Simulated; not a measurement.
# TiInPd2, LDA with spin-orbit coupling: a self-consistent calculation at fixed positions

Program: an electronic-structure code (development build), plane waves with its own PAW datasets. The cell is a known structure type with other elements put in, then strained and with its atoms displaced. It was generated, and needn't be a real material.

## Input

Lengths are in Å, energies in eV and positions fractional. Keys for the starting density, mixing and convergence are left out.

```yaml
crystal:
  lattice:
    - [-0.012696, 3.201353, 3.16757]
    - [2.86812, 0.01633, 3.138544]
    - [2.859673, 3.16388, 0.024777]
  atoms:
    - { symbol: Ti, position: [0.485637, 0.508617, 0.493078], spin: 1, spin_axis: [0.67053, 0.74186, 0.00581] }
    - { symbol: In, position: [0.011001, 0.978323, 0.997659] }
    - { symbol: Pd, position: [0.241534, 0.245809, 0.260587], spin: 1, spin_axis: [0.67053, 0.74186, 0.00581] }
    - { symbol: Pd, position: [0.74982, 0.74751, 0.73993], spin: 1, spin_axis: [0.67053, 0.74186, 0.00581] }
kpoints:
  mp_grid: { grid: [5, 5, 5], shift: [0.0, 0.5, 0.0] }
magnetization:
  noncollinear: true
  spin_orbit: true
scf:
  occupations: { method: fermi_dirac }
hamiltonian:
  pseudopotentials: { kind: paw_fr }
  xc: lda
basis:
  ecutwfc: 420
```

## Result

- Free energy: -21604.6675 eV per cell, -5401.1669 eV per atom (its zero depends on the PAW datasets)
- Energy extrapolated to zero smearing: -21604.6205 eV per cell
- Valence electrons: 61
- k-points at the start of the run: 125
- Spin: spinor wavefunctions, with every site's spin moment under 0.01 μB

Electrons near each atom are the smooth valence density's integral over a sphere (radii in Å: Ti 1.40, In 1.40, Pd 1.40). The spheres may overlap, only waves up to 11 Å⁻¹ are summed, and the values aren't ionic charges.

| Atom | Electrons |
|---|---|
| Ti 1 | 11.16 |
| In 2 | 12.03 |
| Pd 3 | 17.69 |
| Pd 4 | 17.68 |

Long-wave Fourier components of the smooth valence density, as the integral over the cell of the density times exp(-iG·r), in electrons:

| h k l | d, Å | Re | Im |
|---|---|---|---|
| 1 0 0 | 3.553 | 1.12 | -1.33 |
| 1 1 1 | 3.533 | 1.29 | 0.10 |
| 0 1 0 | 3.512 | 0.48 | 1.62 |
| 0 0 1 | 3.499 | -1.28 | -0.22 |
| 1 0 1 | 3.174 | -8.80 | -0.03 |
| 1 1 0 | 3.140 | -8.67 | -0.36 |
| 0 1 1 | 2.870 | -8.27 | 0.58 |
| 2 1 1 | 2.252 | 28.3 | 2.28 |
| 0 1 -1 | 2.214 | 27.7 | 0.51 |
| 1 -1 0 | 2.136 | 26.4 | -0.20 |
| 1 1 2 | 2.122 | 26.1 | 1.84 |
| 1 0 -1 | 2.120 | 26.2 | 0.27 |
| 1 2 1 | 2.117 | 26.1 | 2.31 |
| 2 0 1 | 1.906 | 0.15 | -1.54 |

This state isn't known to be the ground state.
